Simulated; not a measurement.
# PdF4Tl2, a composed functional: a self-consistent calculation at fixed positions

Program: an electronic-structure code (development build), plane waves with its own PAW datasets. The cell is a known structure type with other elements put in, at an estimated volume. It was generated, and needn't be a real material.

## Input

Lengths are in Å, energies in eV and positions fractional. Keys for the starting density, mixing and convergence are left out.

```yaml
crystal:
  lattice:
    - [6.250229, 0.0, 0.0]
    - [0.0, 6.250229, 0.0]
    - [0.0, 0.0, 3.736351]
  atoms:
    - { symbol: Pd, position: [0.0, 0.0, 0.0] }
    - { symbol: F, position: [0.2278, 0.2278, 0.0] }
    - { symbol: F, position: [0.7722, 0.2278, 0.0] }
    - { symbol: F, position: [0.7722, 0.7722, 0.0] }
    - { symbol: F, position: [0.2278, 0.7722, 0.0] }
    - { symbol: Tl, position: [0.0, 0.5, 0.5] }
    - { symbol: Tl, position: [0.5, 0.0, 0.5] }
kpoints:
  mp_grid: { grid: [3, 3, 5], shift: [0.0, 0.0, 0.5] }
magnetization:
  spin_polarized: false
scf:
  occupations: { method: fermi_dirac, width: 0.1006 }
  lower_state_search: "off"
hamiltonian:
  pseudopotentials: { kind: paw }
  xc: { exchange: r2scan, correlation: pbesol }
basis:
  ecutwfc: 500
```

## Result

- Free energy: -33185.4033 eV per cell, -4740.7719 eV per atom (its zero depends on the PAW datasets)
- Energy extrapolated to zero smearing: -33185.4032 eV per cell
- Valence electrons: 72
- k-points at the start of the run: 9
- Spin: not polarised

Electrons near each atom are the smooth valence density's integral over a sphere (radii in Å: Pd 1.40, F 0.96, Tl 1.40). The spheres may overlap, only waves up to 11 Å⁻¹ are summed, and the values aren't ionic charges.

| Atom | Electrons |
|---|---|
| Pd 1 | 17.34 |
| F 2 | 6.70 |
| F 3 | 6.70 |
| F 4 | 6.70 |
| F 5 | 6.70 |
| Tl 6 | 11.10 |
| Tl 7 | 11.10 |

Long-wave Fourier components of the smooth valence density, as its integral over the cell times exp(-iG·r), in electrons:

| h k l | d, Å | Re | Im |
|---|---|---|---|
| 0 1 0 | 6.250 | 19.7 | 0.00 |
| 1 0 0 | 6.250 | 19.7 | 0.00 |
| 1 1 0 | 4.420 | -3.89 | 0.00 |
| 1 -1 0 | 4.420 | -3.89 | 0.00 |
| 0 0 1 | 3.736 | 20.6 | 0.00 |
| 0 1 1 | 3.207 | 15.1 | 0.00 |
| 0 1 -1 | 3.207 | 15.1 | 0.00 |
| 1 0 1 | 3.207 | 15.1 | 0.00 |
| 1 0 -1 | 3.207 | 15.1 | 0.00 |
| 0 2 0 | 3.125 | 4.81 | 0.00 |
| 2 0 0 | 3.125 | 4.81 | 0.00 |
| 1 1 1 | 2.853 | 24.6 | 0.00 |
| 1 1 -1 | 2.853 | 24.6 | 0.00 |
| 1 -1 1 | 2.853 | 24.6 | 0.00 |

This state isn't known to be the ground state.
